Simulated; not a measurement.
# Hg4Se4Cu4Br4, a composed functional +U: a self-consistent calculation at fixed positions

Program: an electronic-structure code (development build), plane waves with its own PAW datasets. The cell is a known structure type with other elements put in, at an estimated volume. It was generated, and needn't be a real material.

## Input

Lengths are in Å, energies in eV and positions fractional. Keys for the starting density, mixing and convergence are left out.

```yaml
crystal:
  lattice:
    - [7.02438136, 0.0, 0.0]
    - [0.0, 12.90301719, 0.0]
    - [0.0, 0.0, 4.30157911]
  atoms:
    - { symbol: Hg, position: [0.10824, 0.2606, 0.0] }
    - { symbol: Hg, position: [0.89176, 0.7394, 0.0] }
    - { symbol: Hg, position: [0.60824, 0.2394, 0.0] }
    - { symbol: Hg, position: [0.39176, 0.7606, 0.0] }
    - { symbol: Se, position: [0.3394, 0.1118, 0.0] }
    - { symbol: Se, position: [0.6606, 0.8882, 0.0] }
    - { symbol: Se, position: [0.8394, 0.3882, 0.0] }
    - { symbol: Se, position: [0.1606, 0.6118, 0.0] }
    - { symbol: Cu, position: [0.2445, 0.0461, 0.5] }
    - { symbol: Cu, position: [0.7555, 0.9539, 0.5] }
    - { symbol: Cu, position: [0.7445, 0.4539, 0.5] }
    - { symbol: Cu, position: [0.2555, 0.5461, 0.5] }
    - { symbol: Br, position: [0.3545, 0.3767, 0.5] }
    - { symbol: Br, position: [0.6455, 0.6233, 0.5] }
    - { symbol: Br, position: [0.8545, 0.1233, 0.5] }
    - { symbol: Br, position: [0.1455, 0.8767, 0.5] }
kpoints:
  mp_grid: { grid: [3, 2, 4], shift: [0.5, 0.0, 0.5] }
magnetization:
  spin_polarized: false
scf:
  occupations: { method: fermi_dirac }
  lower_state_search: "off"
hamiltonian:
  pseudopotentials: { kind: paw }
  xc: { exchange: r2scan, correlation: pbesol }
  hubbard:
    projectors: all-electron-ortho-atomic
    sites: [{ species: Cu, l: d, u_eff: 5.41 }]
basis:
  ecutwfc: 500
```

## Result

- Free energy: -115049.0665 eV per cell, -7190.5667 eV per atom (its zero depends on the PAW datasets)
- Energy extrapolated to zero smearing: -115049.0665 eV per cell
- Valence electrons: 248
- k-points at the start of the run: 8
- Spin: not polarised

Electrons near each atom are the smooth valence density's integral over a sphere (radii in Å: Hg 1.40, Se 1.40, Cu 1.40, Br 1.40). The spheres may overlap, only waves up to 11 Å⁻¹ are summed, and the values aren't ionic charges.

| Atom | Electrons |
|---|---|
| Hg 1 | 18.57 |
| Hg 2 | 18.57 |
| Hg 3 | 18.57 |
| Hg 4 | 18.57 |
| Se 5 | 15.20 |
| Se 6 | 15.20 |
| Se 7 | 15.20 |
| Se 8 | 15.20 |
| Cu 9 | 18.59 |
| Cu 10 | 18.59 |
| Cu 11 | 18.59 |
| Cu 12 | 18.59 |
| Br 13 | 6.17 |
| Br 14 | 6.17 |
| Br 15 | 6.17 |
| Br 16 | 6.17 |

Eigenvalues of the Hubbard occupation matrices (for one spin):

- Cu 9 3d: 0.98 0.99 0.99 0.99 1.00
- Cu 10 3d: 0.98 0.99 0.99 0.99 1.00
- Cu 11 3d: 0.98 0.99 0.99 0.99 1.00
- Cu 12 3d: 0.98 0.99 0.99 0.99 1.00

Long-wave Fourier components of the smooth valence density, as its integral over the cell times exp(-iG·r), in electrons:

| h k l | d, Å | Re | Im |
|---|---|---|---|
| 0 2 0 | 6.452 | -0.80 | 0.00 |
| 1 1 0 | 6.169 | -14.8 | 0.00 |
| 1 -1 0 | 6.169 | -14.8 | 0.00 |
| 1 2 0 | 4.752 | -60.9 | 0.00 |
| 1 -2 0 | 4.752 | 60.9 | 0.00 |
| 0 0 1 | 4.302 | 30.0 | 0.00 |
| 1 3 0 | 3.668 | 17.0 | 0.00 |
| 1 -3 0 | 3.668 | 17.0 | 0.00 |
| 0 2 1 | 3.579 | -101 | 0.00 |
| 0 2 -1 | 3.579 | -101 | 0.00 |
| 1 1 1 | 3.529 | -30.7 | 0.00 |
| 1 1 -1 | 3.529 | -30.7 | 0.00 |
| 1 -1 1 | 3.529 | -30.7 | 0.00 |
| 1 -1 -1 | 3.529 | -30.7 | 0.00 |

This state isn't known to be the ground state.
